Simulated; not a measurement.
# Br6Cs2NaTb, a composed functional: a self-consistent calculation at fixed positions

Program: an electronic-structure code (development build), plane waves with its own PAW datasets. The cell is a known structure type with other elements put in, then strained and with its atoms displaced. It was generated, and needn't be a real material.

## Input

Lengths are in Å, energies in eV and positions fractional. Keys for the starting density, mixing and convergence are left out.

```yaml
crystal:
  lattice:
    - [0.124994, 5.660594, 5.52772]
    - [5.353594, 0.21223, 5.440483]
    - [5.537774, 5.757538, 0.02805]
  atoms:
    - { symbol: Br, position: [0.725125, 0.249029, 0.281307] }
    - { symbol: Br, position: [0.269706, 0.757583, 0.252607] }
    - { symbol: Br, position: [0.26038, 0.724393, 0.758631] }
    - { symbol: Br, position: [0.741588, 0.245405, 0.758784] }
    - { symbol: Br, position: [0.253414, 0.275869, 0.732235] }
    - { symbol: Br, position: [0.760863, 0.776378, 0.22192] }
    - { symbol: Cs, position: [0.228225, 0.254106, 0.25435] }
    - { symbol: Cs, position: [0.767324, 0.731284, 0.74623] }
    - { symbol: Na, position: [0.497192, 0.485007, 0.518368] }
    - { symbol: Tb, position: [0.001765, 0.002754, 0.970779] }
kpoints:
  mp_grid: { grid: [3, 3, 3], shift: [0.5, 0.0, 0.5] }
magnetization:
  spin_polarized: false
scf:
  occupations: { method: fermi_dirac, width: 0.093 }
  lower_state_search: standard
hamiltonian:
  pseudopotentials: { kind: paw }
  xc: { exchange: r2scan, correlation: pbesol }
basis:
  ecutwfc: 500
```

## Result

- Free energy: -39660.0666 eV per cell, -3966.0067 eV per atom (its zero depends on the PAW datasets)
- Energy extrapolated to zero smearing: -39660.0647 eV per cell
- Valence electrons: 88
- k-points at the start of the run: 14
- Spin: not polarised

Electrons near each atom are the smooth valence density's integral over a sphere (radii in Å: Br 1.40, Cs 1.40, Na 1.40, Tb 1.40). The spheres may overlap, only waves up to 11 Å⁻¹ are summed, and the values aren't ionic charges.

| Atom | Electrons |
|---|---|
| Br 1 | 6.17 |
| Br 2 | 6.15 |
| Br 3 | 6.23 |
| Br 4 | 6.22 |
| Br 5 | 6.19 |
| Br 6 | 6.23 |
| Cs 7 | 6.68 |
| Cs 8 | 6.68 |
| Na 9 | 8.54 |
| Tb 10 | 16.73 |

Long-wave Fourier components of the smooth valence density, as its integral over the cell times exp(-iG·r), in electrons:

| h k l | d, Å | Re | Im |
|---|---|---|---|
| 1 1 1 | 6.468 | 5.91 | 2.45 |
| 0 0 1 | 6.428 | 7.46 | 3.95 |
| 1 0 0 | 6.277 | 7.78 | -0.38 |
| 0 1 0 | 6.145 | 6.80 | -1.19 |
| 1 0 1 | 5.595 | 22.0 | 2.81 |
| 1 1 0 | 5.469 | 22.3 | 2.93 |
| 0 1 1 | 5.377 | 22.0 | 1.65 |
| 1 1 2 | 3.991 | 20.9 | 7.04 |
| 2 1 1 | 3.953 | 21.4 | 5.14 |
| 0 1 -1 | 3.870 | 21.0 | 3.33 |
| 1 0 -1 | 3.857 | 21.1 | -1.34 |
| 1 2 1 | 3.812 | 21.0 | 3.91 |
| 1 -1 0 | 3.772 | 20.9 | 0.75 |
| 2 1 2 | 3.426 | 7.03 | 4.68 |

This state isn't known to be the ground state.
